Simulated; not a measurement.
# Pd2LaTa3, r2SCAN: a self-consistent calculation at fixed positions

Program: an electronic-structure code (development build), plane waves with its own PAW datasets. The cell is a known structure type with other elements put in, at an estimated volume. It was generated, and needn't be a real material.

## Input

Lengths are in Å, energies in eV and positions fractional. Keys for the starting density, mixing and convergence are left out.

```yaml
crystal:
  lattice:
    - [5.674161, 0.0, 0.0]
    - [-2.837081, 4.913972, 0.0]
    - [0.0, 0.0, 4.354061]
  atoms:
    - { symbol: Pd, position: [0.3333, 0.6667, 0.0] }
    - { symbol: Pd, position: [0.6666, 0.3333, 0.0] }
    - { symbol: La, position: [0.0, 0.0, 0.0] }
    - { symbol: Ta, position: [0.5, 0.0, 0.5] }
    - { symbol: Ta, position: [0.5, 0.5, 0.5] }
    - { symbol: Ta, position: [0.0, 0.5, 0.5] }
kpoints:
  mp_grid: { grid: [4, 4, 4], shift: [0.0, 0.0, 0.5] }
magnetization:
  spin_polarized: false
scf:
  occupations: { method: fermi_dirac }
  lower_state_search: "off"
hamiltonian:
  pseudopotentials: { kind: paw }
  xc: r2scan
basis:
  ecutwfc: 500
```

## Result

- Free energy: -50068.7098 eV per cell, -8344.7850 eV per atom (its zero depends on the PAW datasets)
- Energy extrapolated to zero smearing: -50068.5609 eV per cell
- Valence electrons: 86
- k-points at the start of the run: 14
- Spin: not polarised

Electrons near each atom are the smooth valence density's integral over a sphere (radii in Å: Pd 1.40, La 1.40, Ta 1.40). The spheres may overlap, only waves up to 11 Å⁻¹ are summed, and the values aren't ionic charges.

| Atom | Electrons |
|---|---|
| Pd 1 | 17.60 |
| Pd 2 | 17.60 |
| La 3 | 8.18 |
| Ta 4 | 11.30 |
| Ta 5 | 11.30 |
| Ta 6 | 11.30 |

Long-wave Fourier components of the smooth valence density, as its integral over the cell times exp(-iG·r), in electrons:

| h k l | d, Å | Re | Im |
|---|---|---|---|
| 0 1 0 | 4.914 | -17.8 | 0.00 |
| 1 0 0 | 4.914 | -17.8 | 0.00 |
| 1 -1 0 | 4.914 | -17.8 | 0.00 |
| 0 0 1 | 4.354 | 7.88 | 0.00 |
| 0 1 1 | 3.259 | -0.67 | 0.00 |
| 0 1 -1 | 3.259 | -0.67 | 0.00 |
| 1 0 1 | 3.259 | -0.68 | 0.00 |
| 1 0 -1 | 3.259 | -0.68 | 0.00 |
| 1 -1 1 | 3.259 | -0.68 | 0.00 |
| 1 -1 -1 | 3.259 | -0.68 | 0.00 |
| 1 1 0 | 2.837 | 19.8 | 0.01 |
| 1 -2 0 | 2.837 | 19.8 | 0.01 |
| 2 -1 0 | 2.837 | 19.8 | 0.01 |
| 0 2 0 | 2.457 | 7.80 | 0.00 |

This state isn't known to be the ground state.
